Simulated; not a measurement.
# Ag2O4Fe2, r2SCAN +U: a self-consistent calculation at fixed positions

Program: an electronic-structure code (development build), plane waves with its own PAW datasets. The cell matches entry 4331398 of the Crystallography Open Database, at 1.035 times its volume per atom.

## Input

Lengths are in Å, energies in eV and positions fractional. Keys for the starting density, mixing and convergence are left out.

```yaml
crystal:
  lattice:
    - [3.0741804, 1.77487362, 12.53639662]
    - [-1.5370902, 0.88743681, 6.26819831]
    - [0.0, -1.77488374, 6.26819831]
  atoms:
    - { symbol: Ag, position: [0.0, 0.0, 0.0], spin: 0.0 }
    - { symbol: Ag, position: [0.5, 0.0, 0.0], spin: 0.0 }
    - { symbol: O, position: [0.0556, 0.1112, 0.1112], spin: 0.0 }
    - { symbol: O, position: [0.5556, 0.1112, 0.1112], spin: 0.0 }
    - { symbol: O, position: [0.4444, 0.8888, 0.8888], spin: 0.0 }
    - { symbol: O, position: [0.9444, 0.8888, 0.8888], spin: 0.0 }
    - { symbol: Fe, position: [0.25, 0.5, 0.5], spin: 4.0 }
    - { symbol: Fe, position: [0.75, 0.5, 0.5], spin: 4.0 }
kpoints:
  mp_grid: { grid: [4, 7, 7], shift: [0.5, 0.5, 0.5] }
magnetization:
  spin_polarized: true
scf:
  occupations: { method: cold, width: 0.0124 }
hamiltonian:
  pseudopotentials: { kind: paw }
  xc: r2scan
  hubbard:
    projectors: all-electron-ortho-atomic
    sites: [{ species: Fe, l: d, u_eff: 4.17 }]
basis:
  ecutwfc: 500
```

## Result

- Free energy: -26449.7350 eV per cell, -3306.2169 eV per atom (its zero depends on the PAW datasets)
- Energy extrapolated to zero smearing: -26449.7350 eV per cell
- Valence electrons: 94
- k-points at the start of the run: 56
- Spin: collinear
- Total spin moment of the cell: about 10.0 μB

Electrons near each atom are the smooth valence density's integral over a sphere (radii in Å: Ag 1.40, O 0.95, Fe 1.40). The spheres may overlap, only waves up to 11 Å⁻¹ are summed, and the values aren't ionic charges. The spin moments are the program's own, from other spheres that don't overlap.

| Atom | Electrons | Spin moment, μB |
|---|---|---|
| Ag 1 | 18.11 | 0.03 |
| Ag 2 | 18.11 | 0.03 |
| O 3 | 5.74 | 0.27 |
| O 4 | 5.74 | 0.27 |
| O 5 | 5.74 | 0.27 |
| O 6 | 5.74 | 0.27 |
| Fe 7 | 15.51 | 4.08 |
| Fe 8 | 15.51 | 4.08 |

Long-wave Fourier components of the smooth valence density, as its integral over the cell times exp(-iG·r), in electrons:

| h k l | d, Å | Re | Im |
|---|---|---|---|
| 2 1 1 | 6.268 | -5.96 | 0.00 |
| 4 2 2 | 3.134 | 39.7 | 0.00 |
| 0 0 1 | 2.636 | 14.7 | 0.00 |
| 0 1 0 | 2.636 | 14.7 | 0.00 |
| 2 0 0 | 2.636 | 14.7 | 0.00 |
| 2 0 1 | 2.562 | 45.1 | 0.00 |
| 2 1 0 | 2.562 | 45.1 | 0.00 |
| 0 1 1 | 2.562 | 45.1 | 0.00 |
| 2 1 2 | 2.317 | 25.3 | 0.00 |
| 2 2 1 | 2.317 | 25.3 | 0.00 |
| 4 1 1 | 2.317 | 25.3 | 0.00 |
| 4 2 1 | 2.173 | -11.9 | 0.00 |
| 4 1 2 | 2.173 | -11.9 | 0.00 |
| 2 2 2 | 2.173 | -11.9 | 0.00 |

This state isn't known to be the ground state.
